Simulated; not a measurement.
# Cu4O6Ag4, PBE +U: a self-consistent calculation at fixed positions

Program: an electronic-structure code (development build), plane waves with its own PAW datasets. The cell matches entry 1509785 of the Crystallography Open Database, at 0.993 times its volume per atom.

## Input

Lengths are in Å, energies in eV and positions fractional. Keys for the starting density, mixing and convergence are left out.

```yaml
crystal:
  lattice:
    - [-2.93547217, 2.93547217, 5.33000391]
    - [2.93547217, -2.93547217, 5.33000391]
    - [2.93547217, 2.93547217, -5.33000391]
  atoms:
    - { symbol: Cu, position: [0.5, 0.5, 0.0], spin: 1.0 }
    - { symbol: Cu, position: [0.5, 0.0, 0.0], spin: 1.0 }
    - { symbol: Cu, position: [0.0, 0.5, 0.5], spin: -1.0 }
    - { symbol: Cu, position: [0.5, 0.5, 0.5], spin: -1.0 }
    - { symbol: O, position: [0.394, 0.144, 0.25], spin: 0.0 }
    - { symbol: O, position: [0.144, 0.394, 0.75], spin: 0.0 }
    - { symbol: O, position: [0.606, 0.856, 0.75], spin: 0.0 }
    - { symbol: O, position: [0.856, 0.606, 0.25], spin: 0.0 }
    - { symbol: Ag, position: [0.0, 0.0, 0.0], spin: 0.0 }
    - { symbol: Ag, position: [0.0, 0.5, 0.0], spin: 0.0 }
    - { symbol: Ag, position: [0.5, 0.0, 0.5], spin: 0.0 }
    - { symbol: Ag, position: [0.0, 0.0, 0.5], spin: 0.0 }
    - { symbol: O, position: [0.625, 0.375, 0.25], spin: 0.0 }
    - { symbol: O, position: [0.375, 0.625, 0.75], spin: 0.0 }
kpoints:
  mp_grid: { grid: [4, 4, 4], shift: [0.0, 0.0, 0.0] }
magnetization:
  spin_polarized: true
scf:
  occupations: { method: fermi_dirac, width: 0.0284 }
hamiltonian:
  pseudopotentials: { kind: paw }
  xc: pbe
  hubbard: { projectors: atomic, sites: [{ species: Cu, l: d, u_eff: 6.72 }] }
basis:
  ecutwfc: 420
```

## Result

- Free energy: -60252.7798 eV per cell, -4303.7700 eV per atom (its zero depends on the PAW datasets)
- Energy extrapolated to zero smearing: -60252.7793 eV per cell
- Valence electrons: 188
- k-points at the start of the run: 36 (the crystal's symmetry wasn't imposed)
- Spin: collinear
- Total spin moment of the cell: about 0.0 μB

Electrons near each atom are the smooth valence density's integral over a sphere (radii in Å: Cu 1.40, O 0.95, Ag 1.40). The spheres may overlap, only waves up to 11 Å⁻¹ are summed, and the values aren't ionic charges. The spin moments are the program's own, from other spheres that don't overlap.

| Atom | Electrons | Spin moment, μB |
|---|---|---|
| Cu 1 | 19.35 | 0.46 |
| Cu 2 | 19.35 | 0.46 |
| Cu 3 | 19.35 | -0.46 |
| Cu 4 | 19.35 | -0.46 |
| O 5 | 5.68 | 0.00 |
| O 6 | 5.68 | 0.00 |
| O 7 | 5.68 | 0.00 |
| O 8 | 5.68 | 0.00 |
| Ag 9 | 18.04 | 0.00 |
| Ag 10 | 18.04 | 0.00 |
| Ag 11 | 18.04 | 0.00 |
| Ag 12 | 18.04 | 0.00 |
| O 13 | 5.61 | 0.00 |
| O 14 | 5.61 | 0.00 |

Long-wave Fourier components of the smooth valence density, as its integral over the cell times exp(-iG·r), in electrons:

| h k l | d, Å | Re | Im |
|---|---|---|---|
| 0 1 0 | 5.143 | -11.2 | 0.00 |
| 0 1 -1 | 5.143 | 11.2 | 0.00 |
| 1 0 0 | 5.143 | -11.2 | 0.00 |
| 1 0 -1 | 5.143 | -11.2 | 0.00 |
| 0 2 -1 | 3.275 | 8.69 | 0.00 |
| 1 1 0 | 3.275 | -8.68 | 0.00 |
| 1 1 -2 | 3.275 | 8.68 | 0.00 |
| 2 0 -1 | 3.275 | -8.69 | 0.00 |
| 1 2 -2 | 3.040 | -1.85 | 0.00 |
| 1 2 -1 | 3.040 | -1.85 | 0.00 |
| 2 1 -2 | 3.040 | -1.85 | 0.00 |
| 2 1 -1 | 3.040 | 1.85 | 0.00 |
| 1 -1 1 | 2.936 | -26.1 | 0.00 |
| 1 -1 -1 | 2.936 | 26.1 | 0.00 |

This state isn't known to be the ground state.
